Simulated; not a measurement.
# Pt2S8Cs4Nb2, PBE: a self-consistent calculation at fixed positions

Program: an electronic-structure code (development build), plane waves with its own PAW datasets. The cell is a slab in vacuum. It was generated, and needn't be a real material.

## Input

Lengths are in Å, energies in eV and positions fractional. Keys for the starting density, mixing and convergence are left out.

```yaml
crystal:
  lattice:
    - [5.796199, 0.0, 0.0]
    - [-0.068002, 13.858694, 0.0]
    - [0.0, 0.0, 22.55170924]
  atoms:
    - { symbol: Pt, position: [0.472561, 0.550199, 0.58281592] }
    - { symbol: Pt, position: [0.71285, 0.057498, 0.58228879] }
    - { symbol: S, position: [0.004827, 0.020802, 0.50287187] }
    - { symbol: S, position: [0.428358, 0.92333, 0.60315324] }
    - { symbol: S, position: [0.504047, 0.330135, 0.39670864] }
    - { symbol: S, position: [0.433968, 0.178598, 0.5576223] }
    - { symbol: S, position: [0.678666, 0.832801, 0.39627092] }
    - { symbol: S, position: [0.757646, 0.679777, 0.55871994] }
    - { symbol: S, position: [0.190204, 0.516492, 0.49920263] }
    - { symbol: S, position: [0.757279, 0.423985, 0.60372909] }
    - { symbol: Cs, position: [0.47148, 0.06736, 0.40996503] }
    - { symbol: Cs, position: [0.968703, 0.286359, 0.48367956] }
    - { symbol: Cs, position: [0.211998, 0.781338, 0.48953408] }
    - { symbol: Cs, position: [0.72007, 0.565638, 0.40977219] }
    - { symbol: Nb, position: [0.960718, 0.552608, 0.5828306] }
    - { symbol: Nb, position: [0.214686, 0.051901, 0.58230881] }
kpoints:
  mp_grid: { grid: [3, 2, 1], shift: [0.5, 0.0, 0.0] }
magnetization:
  spin_polarized: false
scf:
  occupations: { method: fermi_dirac }
hamiltonian:
  pseudopotentials: { kind: paw }
  xc: pbe
basis:
  ecutwfc: 420
efield:
  axis: 3
  dipole_correction: true
```

## Result

- Free energy: -64056.5386 eV per cell, -4003.5337 eV per atom (its zero depends on the PAW datasets)
- Energy extrapolated to zero smearing: -64056.2289 eV per cell
- Valence electrons: 146
- k-points at the start of the run: 4
- Spin: not polarised

Electrons near each atom are the smooth valence density's integral over a sphere (radii in Å: Pt 1.40, S 1.32, Cs 1.40, Nb 1.40). The spheres may overlap, only waves up to 11 Å⁻¹ are summed, and the values aren't ionic charges.

| Atom | Electrons |
|---|---|
| Pt 1 | 16.86 |
| Pt 2 | 16.88 |
| S 3 | 5.44 |
| S 4 | 5.38 |
| S 5 | 5.02 |
| S 6 | 5.45 |
| S 7 | 5.01 |
| S 8 | 5.45 |
| S 9 | 5.31 |
| S 10 | 5.45 |
| Cs 11 | 6.68 |
| Cs 12 | 6.69 |
| Cs 13 | 6.69 |
| Cs 14 | 6.68 |
| Nb 15 | 11.65 |
| Nb 16 | 11.70 |

Long-wave Fourier components of the smooth valence density, as its integral over the cell times exp(-iG·r), in electrons:

| h k l | d, Å | Re | Im |
|---|---|---|---|
| 0 0 1 | 22.552 | -127 | 23.8 |
| 0 1 0 | 13.859 | -0.45 | -0.89 |
| 0 1 1 | 11.807 | 0.30 | 0.75 |
| 0 1 -1 | 11.807 | 0.41 | 0.82 |
| 0 0 2 | 11.276 | 79.1 | -41.0 |
| 0 1 2 | 8.746 | -0.01 | -0.55 |
| 0 1 -2 | 8.746 | -0.26 | -0.43 |
| 0 0 3 | 7.517 | -20.7 | 47.2 |
| 0 2 0 | 6.929 | 43.2 | -30.8 |
| 0 2 1 | 6.624 | -21.2 | 49.7 |
| 0 2 -1 | 6.624 | -51.3 | 5.83 |
| 0 1 3 | 6.608 | -0.34 | 0.41 |
| 0 1 -3 | 6.608 | 0.11 | -0.23 |
| 0 2 2 | 5.904 | -7.90 | -55.3 |

This state isn't known to be the ground state.
